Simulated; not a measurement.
# Pt3BNd, PBE: a self-consistent calculation at fixed positions

Program: an electronic-structure code (development build), plane waves with its own PAW datasets. The cell matches entry 1511262 of the Crystallography Open Database, at 0.999 times its volume per atom.

## Input

Lengths are in Å, energies in eV and positions fractional. Keys for the starting density, mixing and convergence are left out.

```yaml
crystal:
  lattice:
    - [3.986979, 0.0, 0.0]
    - [0.0, 3.986979, 0.0]
    - [0.0, 0.0, 5.044943]
  atoms:
    - { symbol: Pt, position: [0.5, 0.5, 0.1059] }
    - { symbol: B, position: [0.5, 0.5, 0.662] }
    - { symbol: Pt, position: [0.0, 0.5, 0.5] }
    - { symbol: Pt, position: [0.5, 0.0, 0.5] }
    - { symbol: Nd, position: [0.0, 0.0, 0.0] }
kpoints:
  mp_grid: { grid: [5, 5, 4], shift: [0.0, 0.0, 0.5] }
magnetization:
  spin_polarized: false
scf:
  occupations: { method: fermi_dirac }
  lower_state_search: "off"
hamiltonian:
  pseudopotentials: { kind: paw }
  xc: pbe
basis:
  ecutwfc: 420
```

## Result

- Free energy: -45058.6176 eV per cell, -9011.7235 eV per atom (its zero depends on the PAW datasets)
- Energy extrapolated to zero smearing: -45058.3195 eV per cell
- Valence electrons: 71
- k-points at the start of the run: 12
- Spin: not polarised

Electrons near each atom are the smooth valence density's integral over a sphere (radii in Å: Pt 1.40, B 1.15, Nd 1.40). The spheres may overlap, only waves up to 11 Å⁻¹ are summed, and the values aren't ionic charges.

| Atom | Electrons |
|---|---|
| Pt 1 | 17.20 |
| B 2 | 3.13 |
| Pt 3 | 17.20 |
| Pt 4 | 17.20 |
| Nd 5 | 11.63 |

Long-wave Fourier components of the smooth valence density, as its integral over the cell times exp(-iG·r), in electrons:

| h k l | d, Å | Re | Im |
|---|---|---|---|
| 0 0 1 | 5.045 | -8.86 | -7.24 |
| 0 1 0 | 3.987 | -6.47 | 0.00 |
| 1 0 0 | 3.987 | -6.47 | 0.00 |
| 0 1 1 | 3.128 | -1.33 | 5.68 |
| 0 1 -1 | 3.128 | -1.33 | -5.68 |
| 1 0 1 | 3.128 | -1.33 | 5.68 |
| 1 0 -1 | 3.128 | -1.33 | -5.68 |
| 1 1 0 | 2.819 | -2.99 | 0.00 |
| 1 -1 0 | 2.819 | -2.99 | 0.00 |
| 0 0 2 | 2.522 | 24.8 | -9.68 |
| 1 1 1 | 2.461 | 28.6 | -4.60 |
| 1 1 -1 | 2.461 | 28.6 | 4.60 |
| 1 -1 1 | 2.461 | 28.6 | -4.60 |
| 1 -1 -1 | 2.461 | 28.6 | 4.60 |

This state isn't known to be the ground state.
